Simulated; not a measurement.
# O6Ba2MoMn, PBE: a self-consistent calculation at fixed positions

Program: an electronic-structure code (development build), plane waves with its own PAW datasets. The cell matches entry 7222334 of the Crystallography Open Database, at 0.973 times its volume per atom.

## Input

Lengths are in Å, energies in eV and positions fractional. Keys for the starting density, mixing and convergence are left out.

```yaml
crystal:
  lattice:
    - [0.0, 4.05360669, 4.05360669]
    - [4.05360669, 0.0, 4.05360669]
    - [4.05360669, 4.05360669, 0.0]
  atoms:
    - { symbol: O, position: [0.736, 0.264, 0.264] }
    - { symbol: O, position: [0.264, 0.736, 0.264] }
    - { symbol: O, position: [0.264, 0.736, 0.736] }
    - { symbol: O, position: [0.736, 0.264, 0.736] }
    - { symbol: O, position: [0.264, 0.264, 0.736] }
    - { symbol: O, position: [0.736, 0.736, 0.264] }
    - { symbol: Ba, position: [0.25, 0.25, 0.25] }
    - { symbol: Ba, position: [0.75, 0.75, 0.75] }
    - { symbol: Mo, position: [0.5, 0.5, 0.5] }
    - { symbol: Mn, position: [0.0, 0.0, 0.0] }
kpoints:
  mp_grid: { grid: [4, 4, 4], shift: [0.0, 0.0, 0.0] }
magnetization:
  spin_polarized: true
scf:
  occupations: { method: fermi_dirac, width: 0.0471 }
hamiltonian:
  pseudopotentials: { kind: paw }
  xc: pbe
basis:
  ecutwfc: 420
```

## Result

- Free energy: -24167.1752 eV per cell, -2416.7175 eV per atom (its zero depends on the PAW datasets)
- Energy extrapolated to zero smearing: -24167.1685 eV per cell
- Valence electrons: 85
- k-points at the start of the run: 8
- Spin: collinear
- Total spin moment of the cell: about 4.6 μB

Electrons near each atom are the smooth valence density's integral over a sphere (radii in Å: O 0.95, Ba 1.40, Mo 1.40, Mn 1.40). The spheres may overlap, only waves up to 11 Å⁻¹ are summed, and the values aren't ionic charges. The spin moments are the program's own, from other spheres that don't overlap.

| Atom | Electrons | Spin moment, μB |
|---|---|---|
| O 1 | 5.73 | 0.04 |
| O 2 | 5.73 | 0.04 |
| O 3 | 5.73 | 0.04 |
| O 4 | 5.73 | 0.04 |
| O 5 | 5.73 | 0.04 |
| O 6 | 5.73 | 0.04 |
| Ba 7 | 7.42 | 0.00 |
| Ba 8 | 7.42 | 0.00 |
| Mo 9 | 13.89 | 0.01 |
| Mn 10 | 14.32 | 3.87 |

Long-wave Fourier components of the smooth valence density, as its integral over the cell times exp(-iG·r), in electrons:

| h k l | d, Å | Re | Im |
|---|---|---|---|
| 0 0 1 | 4.681 | -0.76 | 0.00 |
| 0 1 0 | 4.681 | -0.76 | 0.00 |
| 1 0 0 | 4.681 | -0.76 | 0.00 |
| 1 1 1 | 4.681 | -0.76 | 0.00 |
| 0 1 1 | 4.054 | 21.4 | 0.00 |
| 1 0 1 | 4.054 | 21.4 | 0.00 |
| 1 1 0 | 4.054 | 21.4 | 0.00 |
| 1 2 1 | 2.866 | 15.0 | 0.00 |
| 2 1 1 | 2.866 | 15.0 | 0.00 |
| 0 1 -1 | 2.866 | 15.0 | 0.00 |
| 1 0 -1 | 2.866 | 15.0 | 0.00 |
| 1 1 2 | 2.866 | 15.0 | 0.00 |
| 1 -1 0 | 2.866 | 15.0 | 0.00 |
| 1 2 2 | 2.444 | 3.78 | 0.00 |

This state isn't known to be the ground state.
